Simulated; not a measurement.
# KBr, PBE: a self-consistent calculation at fixed positions

Program: an electronic-structure code (development build), plane waves with its own PAW datasets. The cell is a known structure type with other elements put in, then strained and with its atoms displaced. It was generated, and needn't be a real material.

## Input

Lengths are in Å, energies in eV and positions fractional. Keys for the starting density, mixing and convergence are left out.

```yaml
crystal:
  lattice:
    - [-0.017206, 3.249019, 3.403768]
    - [3.412223, 0.02079, 3.365772]
    - [3.407774, 3.206574, 0.025239]
  atoms:
    - { symbol: K, position: [0.982317, 0.971874, 0.023392] }
    - { symbol: Br, position: [0.482023, 0.500253, 0.508534] }
kpoints:
  mp_grid: { grid: [5, 5, 5], shift: [0.5, 0.5, 0.0] }
magnetization:
  spin_polarized: false
scf:
  occupations: { method: fermi_dirac }
  lower_state_search: "off"
hamiltonian:
  pseudopotentials: { kind: paw }
  xc: pbe
basis:
  ecutwfc: 420
```

## Result

- Free energy: -4324.4825 eV per cell, -2162.2412 eV per atom (its zero depends on the PAW datasets)
- Energy extrapolated to zero smearing: -4324.4825 eV per cell
- Valence electrons: 16
- k-points at the start of the run: 63
- Spin: not polarised

Electrons near each atom are the smooth valence density's integral over a sphere (radii in Å: K 1.40, Br 1.40). The spheres may overlap, only waves up to 11 Å⁻¹ are summed, and the values aren't ionic charges.

| Atom | Electrons |
|---|---|
| K 1 | 7.82 |
| Br 2 | 6.11 |

Long-wave Fourier components of the smooth valence density, as its integral over the cell times exp(-iG·r), in electrons:

| h k l | d, Å | Re | Im |
|---|---|---|---|
| 1 0 0 | 3.886 | 1.85 | 0.20 |
| 1 1 1 | 3.860 | 1.81 | 0.61 |
| 0 1 0 | 3.827 | 1.79 | 1.08 |
| 0 0 1 | 3.819 | 1.82 | -0.67 |
| 0 1 1 | 3.418 | 9.24 | -0.03 |
| 1 1 0 | 3.372 | 8.86 | 1.97 |
| 1 0 1 | 3.217 | 8.63 | 0.01 |
| 1 0 -1 | 2.405 | 5.45 | 1.28 |
| 1 2 1 | 2.396 | 5.37 | 1.32 |
| 1 -1 0 | 2.350 | 5.33 | -0.08 |
| 2 1 1 | 2.350 | 5.20 | 1.21 |
| 1 1 2 | 2.335 | 5.28 | -0.02 |
| 0 1 -1 | 2.305 | 4.95 | 1.26 |
| 1 -1 -1 | 2.057 | 2.27 | 0.11 |

This state isn't known to be the ground state.
